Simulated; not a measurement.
# K2La2O4, a composed functional: a self-consistent calculation at fixed positions

Program: an electronic-structure code (development build), plane waves with its own PAW datasets. The cell is strained, with displaced atoms. It was generated, and needn't be a real material.

## Input

Lengths are in Å, energies in eV and positions fractional. Keys for the starting density, mixing and convergence are left out.

```yaml
crystal:
  lattice:
    - [5.382473, 3.115917, 0.018308]
    - [-1.795199, 3.117721, -0.000355]
    - [-1.778949, 1.047931, 6.093661]
  atoms:
    - { symbol: K, position: [0.001916, 0.028602, 0.985147] }
    - { symbol: K, position: [0.488944, 0.488866, 0.005124] }
    - { symbol: La, position: [0.259434, 0.221066, 0.498672] }
    - { symbol: La, position: [0.758103, 0.757401, 0.512793] }
    - { symbol: O, position: [0.11422, 0.647385, 0.71994] }
    - { symbol: O, position: [0.620749, 0.146027, 0.721376] }
    - { symbol: O, position: [0.387203, 0.851786, 0.287484] }
    - { symbol: O, position: [0.869122, 0.359166, 0.28456] }
kpoints:
  mp_grid: { grid: [3, 5, 3], shift: [0.5, 0.0, 0.0] }
magnetization:
  spin_polarized: false
scf:
  occupations: { method: gaussian, width: 0.1326 }
  lower_state_search: "off"
hamiltonian:
  pseudopotentials: { kind: paw }
  xc: { exchange: slater, correlation: lyp }
basis:
  ecutwfc: 420
```

## Result

- Free energy: -17169.6484 eV per cell, -2146.2060 eV per atom (its zero depends on the PAW datasets)
- Energy extrapolated to zero smearing: -17169.6484 eV per cell
- Valence electrons: 64
- k-points at the start of the run: 23
- Spin: not polarised

Electrons near each atom are the smooth valence density's integral over a sphere (radii in Å: K 1.40, La 1.40, O 0.95). The spheres may overlap, only waves up to 11 Å⁻¹ are summed, and the values aren't ionic charges.

| Atom | Electrons |
|---|---|
| K 1 | 7.94 |
| K 2 | 7.94 |
| La 3 | 8.31 |
| La 4 | 8.35 |
| O 5 | 5.60 |
| O 6 | 5.59 |
| O 7 | 5.59 |
| O 8 | 5.56 |

Long-wave Fourier components of the smooth valence density, as the integral over the cell of the density times exp(-iG·r), in electrons:

| h k l | d, Å | Re | Im |
|---|---|---|---|
| 1 0 0 | 6.137 | -0.34 | 0.08 |
| 0 0 1 | 6.097 | -6.11 | 1.13 |
| 1 0 -1 | 4.725 | 0.47 | -2.01 |
| 1 0 1 | 4.013 | -0.12 | 0.79 |
| 0 1 0 | 3.451 | 0.91 | -1.15 |
| 0 1 1 | 3.450 | -1.49 | -0.68 |
| 1 1 0 | 3.071 | 3.62 | -0.34 |
| 2 0 0 | 3.069 | 3.18 | 1.49 |
| 1 -1 -1 | 3.065 | 2.84 | 1.33 |
| 0 0 2 | 3.048 | 1.64 | 0.71 |
| 1 1 1 | 2.953 | -0.17 | 0.11 |
| 1 -1 0 | 2.948 | -0.06 | -0.51 |
| 2 0 -1 | 2.939 | -0.07 | -1.17 |
| 1 0 -2 | 2.925 | -0.57 | -1.78 |

This state isn't known to be the ground state.
